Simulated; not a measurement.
# Ti4Cd2Sb2Ca, a composed functional: a self-consistent calculation at fixed positions

Program: an electronic-structure code (development build), plane waves with its own PAW datasets. The cell is a stack of two films. It was generated, and needn't be a real material.

## Input

Lengths are in Å, energies in eV and positions fractional. Keys for the starting density, mixing and convergence are left out.

```yaml
crystal:
  lattice:
    - [3.916557, -0.041186, 0.062043]
    - [1.993944, -3.292379, 0.029523]
    - [0.283279, 0.0079, 17.233421]
  atoms:
    - { symbol: Ti, position: [0.473548, 0.581405, 0.033524] }
    - { symbol: Ti, position: [0.478615, 0.576589, 0.185269] }
    - { symbol: Ti, position: [0.788583, 0.946239, 0.107054] }
    - { symbol: Ti, position: [0.795777, 0.939958, 0.254922] }
    - { symbol: Cd, position: [0.529181, 0.643432, 0.652966] }
    - { symbol: Cd, position: [0.861939, 0.966541, 0.476418] }
    - { symbol: Sb, position: [0.472865, 0.65645, 0.382885] }
    - { symbol: Sb, position: [0.847248, 0.00331, 0.740993] }
    - { symbol: Ca, position: [0.17206, 0.317201, 0.906062] }
kpoints:
  mp_grid: { grid: [5, 6, 1], shift: [0.5, 0.5, 0.0] }
magnetization:
  spin_polarized: false
scf:
  occupations: { method: gaussian, width: 0.0887 }
  lower_state_search: "off"
hamiltonian:
  pseudopotentials: { kind: paw }
  xc: { exchange: r2scan, correlation: pbe }
basis:
  ecutwfc: 500
```

## Result

- Free energy: -41364.5721 eV per cell, -4596.0636 eV per atom (its zero depends on the PAW datasets)
- Energy extrapolated to zero smearing: -41364.5518 eV per cell
- Valence electrons: 128
- k-points at the start of the run: 15
- Spin: not polarised

Electrons near each atom are the smooth valence density's integral over a sphere (radii in Å: Ti 1.40, Cd 1.40, Sb 1.40, Ca 1.40). The spheres may overlap, only waves up to 11 Å⁻¹ are summed, and the values aren't ionic charges.

| Atom | Electrons |
|---|---|
| Ti 1 | 10.97 |
| Ti 2 | 11.31 |
| Ti 3 | 11.27 |
| Ti 4 | 10.97 |
| Cd 5 | 18.80 |
| Cd 6 | 18.77 |
| Sb 7 | 13.21 |
| Sb 8 | 13.21 |
| Ca 9 | 8.40 |

Long-wave Fourier components of the smooth valence density, as its integral over the cell times exp(-iG·r), in electrons:

| h k l | d, Å | Re | Im |
|---|---|---|---|
| 0 0 1 | 17.227 | -9.37 | -8.92 |
| 0 0 2 | 8.613 | -3.56 | -14.6 |
| 0 0 3 | 5.742 | 4.29 | -19.6 |
| 0 0 4 | 4.307 | 2.34 | 26.7 |
| 0 0 5 | 3.445 | -10.3 | -17.9 |
| 1 1 0 | 3.391 | 33.5 | 10.9 |
| 1 1 1 | 3.345 | -1.47 | -3.33 |
| 1 0 0 | 3.328 | -17.3 | 27.4 |
| 1 1 -1 | 3.310 | -20.8 | 6.22 |
| 1 0 1 | 3.285 | 3.19 | -5.82 |
| 0 1 0 | 3.271 | 7.83 | 29.1 |
| 1 0 -1 | 3.250 | -5.63 | -17.5 |
| 0 1 -1 | 3.215 | -19.2 | -10.9 |
| 0 1 1 | 3.213 | -2.70 | -14.0 |

This state isn't known to be the ground state.
